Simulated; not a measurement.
# Na2O8Pt6, PBE: a self-consistent calculation at fixed positions

Program: an electronic-structure code (development build), plane waves with its own PAW datasets. The cell matches entry 1539928 of the Crystallography Open Database, at 1.030 times its volume per atom.

## Input

Lengths are in Å, energies in eV and positions fractional. Keys for the starting density, mixing and convergence are left out.

```yaml
crystal:
  lattice:
    - [5.745832, 0.0, 0.0]
    - [0.0, 5.745832, 0.0]
    - [0.0, 0.0, 5.745832]
  atoms:
    - { symbol: Na, position: [0.0, 0.0, 0.0] }
    - { symbol: Na, position: [0.5, 0.5, 0.5] }
    - { symbol: O, position: [0.25, 0.25, 0.25] }
    - { symbol: O, position: [0.25, 0.75, 0.75] }
    - { symbol: O, position: [0.75, 0.75, 0.25] }
    - { symbol: O, position: [0.75, 0.25, 0.75] }
    - { symbol: O, position: [0.75, 0.75, 0.75] }
    - { symbol: O, position: [0.75, 0.25, 0.25] }
    - { symbol: O, position: [0.25, 0.25, 0.75] }
    - { symbol: O, position: [0.25, 0.75, 0.25] }
    - { symbol: Pt, position: [0.25, 0.0, 0.5] }
    - { symbol: Pt, position: [0.5, 0.75, 0.0] }
    - { symbol: Pt, position: [0.75, 0.0, 0.5] }
    - { symbol: Pt, position: [0.5, 0.25, 0.0] }
    - { symbol: Pt, position: [0.0, 0.5, 0.75] }
    - { symbol: Pt, position: [0.0, 0.5, 0.25] }
kpoints:
  mp_grid: { grid: [3, 3, 3], shift: [0.0, 0.0, 0.0] }
magnetization:
  spin_polarized: false
scf:
  occupations: { method: fermi_dirac }
  lower_state_search: "off"
hamiltonian:
  pseudopotentials: { kind: paw }
  xc: pbe
basis:
  ecutwfc: 420
```

## Result

- Free energy: -82642.8578 eV per cell, -5165.1786 eV per atom (its zero depends on the PAW datasets)
- Energy extrapolated to zero smearing: -82642.8239 eV per cell
- Valence electrons: 174
- k-points at the start of the run: 4
- Spin: not polarised

Electrons near each atom are the smooth valence density's integral over a sphere (radii in Å: Na 1.40, O 0.95, Pt 1.40). The spheres may overlap, only waves up to 11 Å⁻¹ are summed, and the values aren't ionic charges.

| Atom | Electrons |
|---|---|
| Na 1 | 8.45 |
| Na 2 | 8.45 |
| O 3 | 5.71 |
| O 4 | 5.71 |
| O 5 | 5.71 |
| O 6 | 5.71 |
| O 7 | 5.71 |
| O 8 | 5.71 |
| O 9 | 5.71 |
| O 10 | 5.71 |
| Pt 11 | 17.21 |
| Pt 12 | 17.21 |
| Pt 13 | 17.21 |
| Pt 14 | 17.21 |
| Pt 15 | 17.21 |
| Pt 16 | 17.21 |

Long-wave Fourier components of the smooth valence density, as its integral over the cell times exp(-iG·r), in electrons:

| h k l | d, Å | Re | Im |
|---|---|---|---|
| 0 1 1 | 4.063 | -11.9 | 0.00 |
| 0 1 -1 | 4.063 | -11.9 | 0.00 |
| 1 0 1 | 4.063 | -11.9 | 0.00 |
| 1 0 -1 | 4.063 | -11.9 | 0.00 |
| 1 1 0 | 4.063 | -11.9 | 0.00 |
| 1 -1 0 | 4.063 | -11.9 | 0.00 |
| 0 0 2 | 2.873 | 0.09 | 0.00 |
| 0 2 0 | 2.873 | 0.09 | 0.00 |
| 2 0 0 | 2.873 | 0.09 | 0.00 |
| 0 1 2 | 2.570 | 36.6 | 0.00 |
| 0 1 -2 | 2.570 | 36.6 | 0.00 |
| 0 2 1 | 2.570 | -36.6 | 0.00 |
| 0 2 -1 | 2.570 | -36.6 | 0.00 |
| 1 0 2 | 2.570 | -36.6 | 0.00 |

This state isn't known to be the ground state.
